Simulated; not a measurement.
# KLiSe2, r2SCAN: a self-consistent calculation at fixed positions

Program: an electronic-structure code (development build), plane waves with its own PAW datasets. The cell is a known structure type with other elements put in, then strained and with its atoms displaced. It was generated, and needn't be a real material.

## Input

Lengths are in Å, energies in eV and positions fractional. Keys for the starting density, mixing and convergence are left out.

```yaml
crystal:
  lattice:
    - [1.972136, 3.430135, -0.003323]
    - [-2.008261, 3.450992, 0.01925]
    - [-2.039576, 1.174941, 7.633479]
  atoms:
    - { symbol: K, position: [0.160122, 0.664063, 0.447101] }
    - { symbol: Li, position: [0.978729, 0.046797, 0.979387] }
    - { symbol: Se, position: [0.262988, 0.502713, 0.80998] }
    - { symbol: Se, position: [0.731329, 0.529964, 0.182414] }
kpoints:
  mp_grid: { grid: [5, 5, 3], shift: [0.5, 0.5, 0.0] }
magnetization:
  spin_polarized: false
scf:
  occupations: { method: gaussian, width: 0.0513 }
  lower_state_search: "off"
hamiltonian:
  pseudopotentials: { kind: paw }
  xc: r2scan
basis:
  ecutwfc: 500
```

## Result

- Free energy: -12705.5110 eV per cell, -3176.3778 eV per atom (its zero depends on the PAW datasets)
- Energy extrapolated to zero smearing: -12705.5034 eV per cell
- Valence electrons: 44
- k-points at the start of the run: 38
- Spin: not polarised

Electrons near each atom are the smooth valence density's integral over a sphere (radii in Å: K 1.40, Li 1.40, Se 1.40). The spheres may overlap, only waves up to 11 Å⁻¹ are summed, and the values aren't ionic charges.

| Atom | Electrons |
|---|---|
| K 1 | 7.94 |
| Li 2 | 2.71 |
| Se 3 | 14.81 |
| Se 4 | 14.85 |

Long-wave Fourier components of the smooth valence density, as its integral over the cell times exp(-iG·r), in electrons:

| h k l | d, Å | Re | Im |
|---|---|---|---|
| 0 0 1 | 7.619 | 6.88 | -1.98 |
| 0 0 2 | 3.810 | -10.7 | 3.41 |
| 0 1 1 | 3.428 | -1.03 | -3.37 |
| 1 1 0 | 3.400 | 4.80 | 4.65 |
| 1 0 0 | 3.388 | 2.61 | -4.48 |
| 0 1 0 | 3.301 | -23.9 | 6.48 |
| 1 1 1 | 3.299 | -20.0 | -4.21 |
| 1 0 -1 | 3.292 | -21.4 | 5.48 |
| 0 1 2 | 2.976 | 13.4 | 0.82 |
| 1 1 -1 | 2.942 | 17.9 | -6.15 |
| 1 0 1 | 2.931 | 16.6 | 4.35 |
| 1 1 2 | 2.755 | -14.0 | 5.33 |
| 1 0 -2 | 2.753 | -11.9 | -4.50 |
| 0 1 -1 | 2.743 | -6.81 | -4.10 |

This state isn't known to be the ground state.
